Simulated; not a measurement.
# Ni4W, a composed functional: a self-consistent calculation at fixed positions

Program: an electronic-structure code (development build), plane waves with its own PAW datasets. The cell matches entry 1523560 of the Crystallography Open Database, at 1.042 times its volume per atom.

## Input

Lengths are in Å, energies in eV and positions fractional. Keys for the starting density, mixing and convergence are left out.

```yaml
crystal:
  lattice:
    - [0.0, 0.0, 3.601633]
    - [2.904215, -2.904215, 1.800816]
    - [2.904215, 2.904215, -1.800816]
  atoms:
    - { symbol: Ni, position: [0.4, 0.8, 0.6] }
    - { symbol: Ni, position: [0.2, 0.4, 0.8] }
    - { symbol: Ni, position: [0.6, 0.2, 0.4] }
    - { symbol: Ni, position: [0.8, 0.6, 0.2] }
    - { symbol: W, position: [0.0, 0.0, 0.0] }
kpoints:
  mp_grid: { grid: [6, 5, 5], shift: [0.5, 0.5, 0.5] }
magnetization:
  spin_polarized: false
scf:
  occupations: { method: fermi_dirac }
  lower_state_search: "off"
hamiltonian:
  pseudopotentials: { kind: paw }
  xc: { exchange: b88, correlation: pbe }
basis:
  ecutwfc: 420
```

## Result

- Free energy: -33814.1674 eV per cell, -6762.8335 eV per atom (its zero depends on the PAW datasets)
- Energy extrapolated to zero smearing: -33814.0859 eV per cell
- Valence electrons: 86
- k-points at the start of the run: 75
- Spin: not polarised

Electrons near each atom are the smooth valence density's integral over a sphere (radii in Å: Ni 1.38, W 1.40). The spheres may overlap, only waves up to 11 Å⁻¹ are summed, and the values aren't ionic charges.

| Atom | Electrons |
|---|---|
| Ni 1 | 17.94 |
| Ni 2 | 17.94 |
| Ni 3 | 17.94 |
| Ni 4 | 17.94 |
| W 5 | 12.55 |

Long-wave Fourier components of the smooth valence density, as its integral over the cell times exp(-iG·r), in electrons:

| h k l | d, Å | Re | Im |
|---|---|---|---|
| 0 0 1 | 4.107 | -5.66 | 0.00 |
| 0 1 0 | 4.107 | -5.66 | 0.00 |
| 1 0 0 | 3.061 | -6.32 | 0.00 |
| 1 0 -1 | 3.061 | -6.32 | 0.00 |
| 1 1 0 | 3.061 | -6.32 | 0.00 |
| 1 1 -1 | 3.061 | -6.32 | 0.00 |
| 0 1 1 | 2.904 | -6.44 | 0.00 |
| 0 1 -1 | 2.904 | -6.44 | 0.00 |
| 1 0 -2 | 2.107 | -6.61 | 0.00 |
| 1 1 1 | 2.107 | -6.61 | 0.00 |
| 1 1 -2 | 2.107 | 47.8 | 0.00 |
| 1 2 0 | 2.107 | 47.8 | 0.00 |
| 1 2 -1 | 2.107 | -6.62 | 0.00 |
| 1 0 1 | 2.107 | 47.8 | 0.00 |

This state isn't known to be the ground state.
